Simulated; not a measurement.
# N9Sr5, r2SCAN: a self-consistent calculation at fixed positions

Program: an electronic-structure code (development build), plane waves with its own PAW datasets. The cell is a known structure type with other elements put in, at an estimated volume. It was generated, and needn't be a real material.

## Input

Lengths are in Å, energies in eV and positions fractional. Keys for the starting density, mixing and convergence are left out.

```yaml
crystal:
  lattice:
    - [5.582534, 0.0, 0.0]
    - [-2.791267, 4.834621, 0.0]
    - [-2.791267, 1.61154, 11.299226]
  atoms:
    - { symbol: "N", position: [0.124, 0.876, 0.372] }
    - { symbol: "N", position: [0.876, 0.124, 0.628] }
    - { symbol: "N", position: [0.0, 0.0, 0.0] }
    - { symbol: "N", position: [0.237, 0.763, 0.1974] }
    - { symbol: "N", position: [0.237, 0.2766, 0.1974] }
    - { symbol: "N", position: [0.7234, 0.763, 0.1974] }
    - { symbol: "N", position: [0.763, 0.237, 0.8026] }
    - { symbol: "N", position: [0.2766, 0.237, 0.8026] }
    - { symbol: "N", position: [0.763, 0.7234, 0.8026] }
    - { symbol: Sr, position: [0.3169, 0.6831, 0.9507] }
    - { symbol: Sr, position: [0.6831, 0.3169, 0.0493] }
    - { symbol: Sr, position: [0.5, 0.5, 0.5] }
    - { symbol: Sr, position: [0.2165, 0.7835, 0.6495] }
    - { symbol: Sr, position: [0.7835, 0.2165, 0.3505] }
kpoints:
  mp_grid: { grid: [4, 4, 2], shift: [0.0, 0.0, 0.0] }
magnetization:
  spin_polarized: false
scf:
  occupations: { method: fermi_dirac }
  lower_state_search: "off"
hamiltonian:
  pseudopotentials: { kind: paw }
  xc: r2scan
basis:
  ecutwfc: 500
```

## Result

- Free energy: -21209.4089 eV per cell, -1514.9578 eV per atom (its zero depends on the PAW datasets)
- Energy extrapolated to zero smearing: -21209.2276 eV per cell
- Valence electrons: 95
- k-points at the start of the run: 14
- Spin: not polarised

Electrons near each atom are the smooth valence density's integral over a sphere (radii in Å: N 1.02, Sr 1.40). The spheres may overlap, only waves up to 11 Å⁻¹ are summed, and the values aren't ionic charges.

| Atom | Electrons |
|---|---|
| N 1 | 4.25 |
| N 2 | 4.25 |
| N 3 | 4.17 |
| N 4 | 4.17 |
| N 5 | 4.17 |
| N 6 | 4.17 |
| N 7 | 4.17 |
| N 8 | 4.17 |
| N 9 | 4.17 |
| Sr 10 | 7.92 |
| Sr 11 | 7.92 |
| Sr 12 | 7.91 |
| Sr 13 | 7.92 |
| Sr 14 | 7.92 |

Long-wave Fourier components of the smooth valence density, as its integral over the cell times exp(-iG·r), in electrons:

| h k l | d, Å | Re | Im |
|---|---|---|---|
| 0 0 1 | 11.299 | 5.15 | 0.00 |
| 0 0 2 | 5.650 | -2.29 | 0.00 |
| 1 0 0 | 4.786 | 1.15 | 0.00 |
| 1 -1 -1 | 4.786 | 1.15 | 0.00 |
| 0 1 0 | 4.786 | 1.15 | 0.00 |
| 1 0 -1 | 4.649 | -2.01 | 0.00 |
| 1 -1 0 | 4.649 | -2.01 | 0.00 |
| 0 1 1 | 4.649 | -2.01 | 0.00 |
| 1 -1 -2 | 4.199 | 0.95 | 0.00 |
| 0 1 -1 | 4.199 | 0.95 | 0.00 |
| 1 0 1 | 4.199 | 0.95 | 0.00 |
| 0 1 2 | 3.936 | -2.65 | 0.00 |
| 1 0 -2 | 3.936 | -2.65 | 0.00 |
| 1 -1 1 | 3.936 | -2.65 | 0.00 |

This state isn't known to be the ground state.
